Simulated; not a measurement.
# Yb2Cs2Se6Zn2, PBE: a self-consistent calculation at fixed positions

Program: an electronic-structure code (development build), plane waves with its own PAW datasets. The cell is strained, with displaced atoms. It was generated, and needn't be a real material.

## Input

Lengths are in Å, energies in eV and positions fractional. Keys for the starting density, mixing and convergence are left out.

```yaml
crystal:
  lattice:
    - [4.028162, 0.105619, -0.02748]
    - [1.810014, -7.862875, -0.049281]
    - [0.072694, -0.04866, -11.266179]
  atoms:
    - { symbol: Yb, position: [0.970243, 0.003345, 0.0078] }
    - { symbol: Yb, position: [0.080958, 0.016622, 0.516429] }
    - { symbol: Cs, position: [0.703732, 0.513311, 0.746051] }
    - { symbol: Cs, position: [0.282471, 0.484361, 0.252293] }
    - { symbol: Se, position: [0.357132, 0.189335, 0.940436] }
    - { symbol: Se, position: [0.601078, 0.761576, 0.440169] }
    - { symbol: Se, position: [0.602063, 0.771464, 0.065416] }
    - { symbol: Se, position: [0.330507, 0.248557, 0.532086] }
    - { symbol: Se, position: [0.075757, 0.863559, 0.743617] }
    - { symbol: Se, position: [0.920985, 0.102438, 0.21869] }
    - { symbol: Zn, position: [0.491525, 0.10058, 0.74446] }
    - { symbol: Zn, position: [0.514293, 0.923112, 0.280302] }
kpoints:
  mp_grid: { grid: [5, 3, 2], shift: [0.5, 0.0, 0.0] }
magnetization:
  spin_polarized: false
scf:
  occupations: { method: fermi_dirac }
  lower_state_search: "off"
hamiltonian:
  pseudopotentials: { kind: paw }
  xc: pbe
basis:
  ecutwfc: 420
```

## Result

- Free energy: -78395.8469 eV per cell, -6532.9872 eV per atom (its zero depends on the PAW datasets)
- Energy extrapolated to zero smearing: -78395.6221 eV per cell
- Valence electrons: 186
- k-points at the start of the run: 16
- Spin: not polarised

Electrons near each atom are the smooth valence density's integral over a sphere (radii in Å: Yb 1.40, Cs 1.40, Se 1.40, Zn 1.40). The spheres may overlap, only waves up to 11 Å⁻¹ are summed, and the values aren't ionic charges.

| Atom | Electrons |
|---|---|
| Yb 1 | 22.27 |
| Yb 2 | 22.22 |
| Cs 3 | 6.68 |
| Cs 4 | 6.71 |
| Se 5 | 15.23 |
| Se 6 | 15.14 |
| Se 7 | 15.02 |
| Se 8 | 15.21 |
| Se 9 | 14.98 |
| Se 10 | 15.16 |
| Zn 11 | 11.13 |
| Zn 12 | 11.41 |

Long-wave Fourier components of the smooth valence density, as its integral over the cell times exp(-iG·r), in electrons:

| h k l | d, Å | Re | Im |
|---|---|---|---|
| 0 0 1 | 11.265 | -1.38 | -1.41 |
| 0 1 0 | 7.907 | 79.5 | -0.98 |
| 0 1 1 | 6.501 | 15.8 | -0.25 |
| 0 1 -1 | 6.444 | -3.75 | 0.89 |
| 0 0 2 | 5.633 | 24.9 | -6.53 |
| 0 1 2 | 4.608 | 19.4 | -11.4 |
| 0 1 -2 | 4.567 | 21.4 | -0.83 |
| 0 2 0 | 3.954 | 9.37 | -9.14 |
| 1 0 0 | 3.949 | 1.55 | -11.1 |
| 1 1 0 | 3.852 | 2.31 | -12.1 |
| 0 0 3 | 3.755 | -4.27 | -5.10 |
| 0 2 1 | 3.741 | 3.75 | -10.4 |
| 1 0 1 | 3.740 | 21.7 | 19.3 |
| 0 2 -1 | 3.720 | 4.73 | -4.29 |

This state isn't known to be the ground state.
